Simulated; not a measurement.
# PdNaBa4O8, PBE: a self-consistent calculation at fixed positions

Program: an electronic-structure code (development build), plane waves with its own PAW datasets. The cell is a known structure type with other elements put in, at an estimated volume. It was generated, and needn't be a real material.

## Input

Lengths are in Å, energies in eV and positions fractional. Keys for the starting density, mixing and convergence are left out.

```yaml
crystal:
  lattice:
    - [0.0, 5.830563, 0.0]
    - [5.830563, 0.0, 0.0]
    - [2.915282, 2.915282, -7.555367]
  atoms:
    - { symbol: Pd, position: [0.0, 0.0, 0.0] }
    - { symbol: Na, position: [0.5, 0.5, 0.0] }
    - { symbol: Ba, position: [0.6178, 0.1178, 0.7644] }
    - { symbol: Ba, position: [0.1178, 0.6178, 0.7644] }
    - { symbol: Ba, position: [0.3822, 0.8822, 0.2356] }
    - { symbol: Ba, position: [0.8822, 0.3822, 0.2356] }
    - { symbol: O, position: [0.35, 0.35, 0.3] }
    - { symbol: O, position: [0.65, 0.65, 0.7] }
    - { symbol: O, position: [0.257, 0.257, 0.486] }
    - { symbol: O, position: [0.743, 0.743, 0.514] }
    - { symbol: O, position: [0.235, 0.235, 0.0] }
    - { symbol: O, position: [0.235, 0.765, 0.0] }
    - { symbol: O, position: [0.765, 0.765, 0.0] }
    - { symbol: O, position: [0.765, 0.235, 0.0] }
kpoints:
  mp_grid: { grid: [4, 4, 3], shift: [0.5, 0.5, 0.5] }
magnetization:
  spin_polarized: false
scf:
  occupations: { method: cold, width: 0.0452 }
  lower_state_search: "off"
hamiltonian:
  pseudopotentials: { kind: paw }
  xc: pbe
basis:
  ecutwfc: 420
```

## Result

- Free energy: -36800.3563 eV per cell, -2628.5969 eV per atom (its zero depends on the PAW datasets)
- Energy extrapolated to zero smearing: -36800.3563 eV per cell
- Valence electrons: 115
- k-points at the start of the run: 16
- Spin: not polarised

Electrons near each atom are the smooth valence density's integral over a sphere (radii in Å: Pd 1.40, Na 1.40, Ba 1.40, O 0.95). The spheres may overlap, only waves up to 11 Å⁻¹ are summed, and the values aren't ionic charges.

| Atom | Electrons |
|---|---|
| Pd 1 | 18.07 |
| Na 2 | 8.81 |
| Ba 3 | 7.39 |
| Ba 4 | 7.39 |
| Ba 5 | 7.39 |
| Ba 6 | 7.39 |
| O 7 | 5.72 |
| O 8 | 5.72 |
| O 9 | 5.64 |
| O 10 | 5.64 |
| O 11 | 5.68 |
| O 12 | 5.68 |
| O 13 | 5.68 |
| O 14 | 5.68 |

Long-wave Fourier components of the smooth valence density, as its integral over the cell times exp(-iG·r), in electrons:

| h k l | d, Å | Re | Im |
|---|---|---|---|
| 0 0 1 | 7.555 | 36.5 | 0.00 |
| 0 1 0 | 5.440 | 2.57 | 0.00 |
| 1 0 0 | 5.440 | 2.57 | 0.00 |
| 1 0 1 | 5.440 | 2.57 | 0.00 |
| 0 1 1 | 5.440 | 2.57 | 0.00 |
| 1 -1 0 | 4.123 | 20.7 | 0.00 |
| 1 1 1 | 4.123 | 20.7 | 0.00 |
| 0 1 -1 | 3.812 | 18.8 | 0.00 |
| 1 0 2 | 3.812 | 18.8 | 0.00 |
| 0 1 2 | 3.812 | 18.8 | 0.00 |
| 1 0 -1 | 3.812 | 18.8 | 0.00 |
| 0 0 2 | 3.778 | 23.6 | 0.00 |
| 1 -1 1 | 3.619 | 5.95 | 0.00 |
| 1 1 0 | 3.619 | 5.95 | 0.00 |

This state isn't known to be the ground state.
